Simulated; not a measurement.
# CaAl2Ge2, a composed functional: a self-consistent calculation at fixed positions

Program: an electronic-structure code (development build), plane waves with its own PAW datasets. The cell is a known structure type with other elements put in, at an estimated volume, with no exact symmetry. It was generated, and needn't be a real material.

## Input

Lengths are in Å, energies in eV and positions fractional. Keys for the starting density, mixing and convergence are left out.

```yaml
crystal:
  lattice:
    - [2.13314925, 3.63327044, -0.01406554]
    - [-2.12299014, 3.6274053, -0.04501431]
    - [0.05354233, -0.05900993, 7.26775146]
  atoms:
    - { symbol: Ca, position: [0.995454, 0.970634, 0.003251] }
    - { symbol: Al, position: [0.304893, 0.371018, 0.63916] }
    - { symbol: Al, position: [0.677354, 0.649947, 0.357929] }
    - { symbol: Ge, position: [0.308504, 0.303825, 0.269667] }
    - { symbol: Ge, position: [0.681486, 0.662772, 0.747137] }
kpoints:
  mp_grid: { grid: [5, 5, 3], shift: [0.0, 0.0, 0.5] }
magnetization:
  spin_polarized: false
scf:
  occupations: { method: fermi_dirac, width: 0.0355 }
  lower_state_search: "off"
hamiltonian:
  pseudopotentials: { kind: paw }
  xc: { exchange: pbe, correlation: lda }
basis:
  ecutwfc: 420
```

## Result

- Free energy: -11602.5214 eV per cell, -2320.5043 eV per atom (its zero depends on the PAW datasets)
- Energy extrapolated to zero smearing: -11602.5195 eV per cell
- Valence electrons: 44
- k-points at the start of the run: 38
- Spin: not polarised

Electrons near each atom are the smooth valence density's integral over a sphere (radii in Å: Ca 1.40, Al 1.40, Ge 1.40). The spheres may overlap, only waves up to 11 Å⁻¹ are summed, and the values aren't ionic charges.

| Atom | Electrons |
|---|---|
| Ca 1 | 8.46 |
| Al 2 | 2.07 |
| Al 3 | 2.07 |
| Ge 4 | 13.24 |
| Ge 5 | 13.20 |

Long-wave Fourier components of the smooth valence density, as its integral over the cell times exp(-iG·r), in electrons:

| h k l | d, Å | Re | Im |
|---|---|---|---|
| 0 0 1 | 7.266 | 4.04 | -0.09 |
| 1 0 0 | 3.676 | -2.73 | -0.13 |
| 0 1 0 | 3.667 | -4.14 | 0.29 |
| 0 0 2 | 3.633 | -15.2 | 1.98 |
| 1 1 0 | 3.630 | -8.86 | -0.59 |
| 0 1 -1 | 3.301 | 24.6 | 4.28 |
| 1 0 1 | 3.286 | -11.0 | 0.54 |
| 1 0 -1 | 3.275 | 24.8 | 1.90 |
| 1 1 -1 | 3.269 | -6.84 | -1.31 |
| 0 1 1 | 3.246 | -10.5 | 0.00 |
| 1 1 1 | 3.226 | 21.4 | 2.48 |
| 0 1 -2 | 2.608 | 10.4 | 2.17 |
| 1 0 2 | 2.590 | 13.7 | -0.77 |
| 1 1 -2 | 2.589 | 17.6 | 4.52 |

This state isn't known to be the ground state.
